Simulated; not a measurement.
# I8La2Be2, r2SCAN: a self-consistent calculation at fixed positions

Program: an electronic-structure code (development build), plane waves with its own PAW datasets. The cell is a known structure type with other elements put in, then strained and with its atoms displaced. It was generated, and needn't be a real material.

## Input

Lengths are in Å, energies in eV and positions fractional. Keys for the starting density, mixing and convergence are left out.

```yaml
crystal:
  lattice:
    - [-1.623695, -0.013598, 8.053757]
    - [7.088594, -0.008884, -0.034359]
    - [2.723564, 7.10125, 3.995956]
  atoms:
    - { symbol: I, position: [0.250616, 0.494598, 0.876207] }
    - { symbol: I, position: [0.883714, 0.147013, 0.884462] }
    - { symbol: I, position: [0.763985, 0.490207, 0.138726] }
    - { symbol: I, position: [0.123139, 0.933246, 0.130002] }
    - { symbol: I, position: [0.834112, 0.70979, 0.661279] }
    - { symbol: I, position: [0.567382, 0.130602, 0.632171] }
    - { symbol: I, position: [0.228506, 0.275353, 0.377053] }
    - { symbol: I, position: [0.438836, 0.873395, 0.341477] }
    - { symbol: La, position: [0.487662, 0.71646, 0.969483] }
    - { symbol: La, position: [0.477401, 0.206441, 0.001736] }
    - { symbol: Be, position: [0.157419, 0.920052, 0.734765] }
    - { symbol: Be, position: [0.885882, 0.11658, 0.230094] }
kpoints:
  mp_grid: { grid: [3, 3, 3], shift: [0.5, 0.5, 0.5] }
magnetization:
  spin_polarized: false
scf:
  occupations: { method: gaussian, width: 0.1455 }
  lower_state_search: "off"
hamiltonian:
  pseudopotentials: { kind: paw }
  xc: r2scan
basis:
  ecutwfc: 500
```

## Result

- Free energy: -72946.2073 eV per cell, -6078.8506 eV per atom (its zero depends on the PAW datasets)
- Energy extrapolated to zero smearing: -72946.1732 eV per cell
- Valence electrons: 162
- k-points at the start of the run: 14
- Spin: not polarised

Electrons near each atom are the smooth valence density's integral over a sphere (radii in Å: I 1.40, La 1.40, Be 1.31). The spheres may overlap, only waves up to 11 Å⁻¹ are summed, and the values aren't ionic charges.

| Atom | Electrons |
|---|---|
| I 1 | 15.23 |
| I 2 | 15.13 |
| I 3 | 15.10 |
| I 4 | 15.25 |
| I 5 | 15.13 |
| I 6 | 15.13 |
| I 7 | 15.12 |
| I 8 | 15.15 |
| La 9 | 8.26 |
| La 10 | 8.35 |
| Be 11 | 0.98 |
| Be 12 | 1.08 |

Long-wave Fourier components of the smooth valence density, as its integral over the cell times exp(-iG·r), in electrons:

| h k l | d, Å | Re | Im |
|---|---|---|---|
| 0 0 1 | 7.112 | 22.3 | 0.32 |
| 1 0 0 | 7.015 | -10.3 | -4.02 |
| 1 0 1 | 6.992 | -9.99 | 3.81 |
| 0 1 0 | 6.247 | 9.87 | -7.90 |
| 0 1 1 | 6.231 | -9.13 | -7.37 |
| 1 -1 0 | 5.877 | 0.33 | -4.81 |
| 1 1 1 | 4.798 | -3.10 | -8.95 |
| 1 -1 -1 | 4.531 | 20.1 | 7.17 |
| 1 -1 1 | 4.530 | -15.4 | 3.18 |
| 1 0 -1 | 4.092 | 29.6 | -2.62 |
| 1 0 2 | 4.078 | 30.7 | -12.0 |
| 2 0 1 | 4.023 | -14.6 | 7.06 |
| 1 1 0 | 3.986 | -9.48 | -3.42 |
| 1 1 2 | 3.969 | 6.41 | 3.89 |

This state isn't known to be the ground state.
